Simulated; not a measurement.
# La2Lu2S6, BLYP: a self-consistent calculation at fixed positions

Program: an electronic-structure code (development build), plane waves with its own PAW datasets. The cell is a known structure type with other elements put in, then strained and with its atoms displaced. It was generated, and needn't be a real material.

## Input

Lengths are in Å, energies in eV and positions fractional. Keys for the starting density, mixing and convergence are left out.

```yaml
crystal:
  lattice:
    - [3.687405, 0.030178, 0.094471]
    - [1.794592, -6.070033, 0.018438]
    - [-0.233145, -0.043671, -9.20384]
  atoms:
    - { symbol: La, position: [0.778348, 0.461677, 0.732766] }
    - { symbol: La, position: [0.25889, 0.51066, 0.24188] }
    - { symbol: Lu, position: [0.00241, 0.997957, 0.999135] }
    - { symbol: Lu, position: [0.03084, 0.008665, 0.510296] }
    - { symbol: S, position: [0.374263, 0.292045, 0.944735] }
    - { symbol: S, position: [0.608899, 0.683092, 0.418726] }
    - { symbol: S, position: [0.591792, 0.697697, 0.081061] }
    - { symbol: S, position: [0.319799, 0.33296, 0.550089] }
    - { symbol: S, position: [0.084713, 0.809229, 0.785622] }
    - { symbol: S, position: [0.968609, 0.145185, 0.223793] }
kpoints:
  mp_grid: { grid: [5, 3, 2], shift: [0.5, 0.5, 0.5] }
magnetization:
  spin_polarized: false
scf:
  occupations: { method: fermi_dirac }
  lower_state_search: "off"
hamiltonian:
  pseudopotentials: { kind: paw }
  xc: blyp
basis:
  ecutwfc: 420
```

## Result

- Free energy: -47504.9423 eV per cell, -4750.4942 eV per atom (its zero depends on the PAW datasets)
- Energy extrapolated to zero smearing: -47504.9380 eV per cell
- Valence electrons: 108
- k-points at the start of the run: 15
- Spin: not polarised

Electrons near each atom are the smooth valence density's integral over a sphere (radii in Å: La 1.40, Lu 1.40, S 1.32). The spheres may overlap, only waves up to 11 Å⁻¹ are summed, and the values aren't ionic charges.

| Atom | Electrons |
|---|---|
| La 1 | 8.38 |
| La 2 | 8.52 |
| Lu 3 | 23.40 |
| Lu 4 | 22.84 |
| S 5 | 5.54 |
| S 6 | 5.58 |
| S 7 | 5.64 |
| S 8 | 5.63 |
| S 9 | 5.61 |
| S 10 | 5.63 |

Long-wave Fourier components of the smooth valence density, as its integral over the cell times exp(-iG·r), in electrons:

| h k l | d, Å | Re | Im |
|---|---|---|---|
| 0 0 1 | 9.195 | 1.72 | -0.33 |
| 0 1 0 | 6.084 | 25.7 | -1.47 |
| 0 1 1 | 5.095 | 4.24 | 2.83 |
| 0 1 -1 | 5.053 | 1.35 | 0.64 |
| 0 0 2 | 4.597 | 31.0 | -3.90 |
| 0 1 2 | 3.684 | 39.4 | -2.35 |
| 0 1 -2 | 3.652 | 43.7 | -1.42 |
| 1 0 0 | 3.541 | 34.6 | -6.64 |
| 1 1 0 | 3.510 | 37.5 | -5.67 |
| 1 0 -1 | 3.363 | 3.97 | -0.72 |
| 1 1 -1 | 3.330 | 1.03 | 4.75 |
| 1 0 1 | 3.249 | -2.88 | 5.79 |
| 1 1 1 | 3.230 | 2.65 | 5.90 |
| 0 0 3 | 3.065 | -2.26 | 3.23 |

This state isn't known to be the ground state.
